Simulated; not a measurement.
# Na2Si2Al2, a composed functional: a self-consistent calculation at fixed positions

Program: an electronic-structure code (development build), plane waves with its own PAW datasets. The cell is a known structure type with other elements put in, then strained and with its atoms displaced. It was generated, and needn't be a real material.

## Input

Lengths are in Å, energies in eV and positions fractional. Keys for the starting density, mixing and convergence are left out.

```yaml
crystal:
  lattice:
    - [4.147911, -0.129404, -0.015179]
    - [-0.129404, 4.296596, -0.037664]
    - [-0.027074, -0.067177, 7.316788]
  atoms:
    - { symbol: Na, position: [0.19539, 0.252688, 0.598588] }
    - { symbol: Na, position: [0.774848, 0.715087, 0.392705] }
    - { symbol: Si, position: [0.251887, 0.237421, 0.241284] }
    - { symbol: Si, position: [0.763576, 0.738696, 0.805112] }
    - { symbol: Al, position: [0.779007, 0.231943, 0.998415] }
    - { symbol: Al, position: [0.246912, 0.747403, 0.018785] }
kpoints:
  mp_grid: { grid: [4, 4, 3], shift: [0.5, 0.5, 0.5] }
magnetization:
  spin_polarized: false
scf:
  occupations: { method: fermi_dirac, width: 0.1407 }
  lower_state_search: "off"
hamiltonian:
  pseudopotentials: { kind: paw }
  xc: { exchange: { slater: 0.38, rpbe: 0.62 }, correlation: lyp }
basis:
  ecutwfc: 420
```

## Result

- Free energy: -5251.3523 eV per cell, -875.2254 eV per atom (its zero depends on the PAW datasets)
- Energy extrapolated to zero smearing: -5251.3304 eV per cell
- Valence electrons: 32
- k-points at the start of the run: 24
- Spin: not polarised

Electrons near each atom are the smooth valence density's integral over a sphere (radii in Å: Na 1.40, Si 1.40, Al 1.40). The spheres may overlap, only waves up to 11 Å⁻¹ are summed, and the values aren't ionic charges.

| Atom | Electrons |
|---|---|
| Na 1 | 8.33 |
| Na 2 | 8.29 |
| Si 3 | 3.24 |
| Si 4 | 3.31 |
| Al 5 | 2.04 |
| Al 6 | 2.05 |

Long-wave Fourier components of the smooth valence density, as the integral over the cell of the density times exp(-iG·r), in electrons:

| h k l | d, Å | Re | Im |
|---|---|---|---|
| 0 0 1 | 7.316 | -7.46 | -0.83 |
| 0 1 0 | 4.290 | -1.62 | -0.15 |
| 1 0 0 | 4.142 | 4.09 | 0.33 |
| 0 1 -1 | 3.731 | -3.65 | 0.27 |
| 0 1 1 | 3.671 | 6.48 | 1.53 |
| 0 0 2 | 3.658 | 2.59 | 0.95 |
| 1 0 -1 | 3.617 | -7.33 | -0.41 |
| 1 0 1 | 3.592 | 2.22 | 1.31 |
| 1 -1 0 | 3.076 | 13.9 | -0.23 |
| 1 1 0 | 2.892 | -13.9 | -2.58 |
| 1 -1 1 | 2.842 | -12.8 | -0.19 |
| 1 -1 -1 | 2.828 | -7.31 | 0.30 |
| 0 1 -2 | 2.809 | 12.5 | 0.80 |
| 0 1 2 | 2.759 | -13.1 | -1.83 |

This state isn't known to be the ground state.
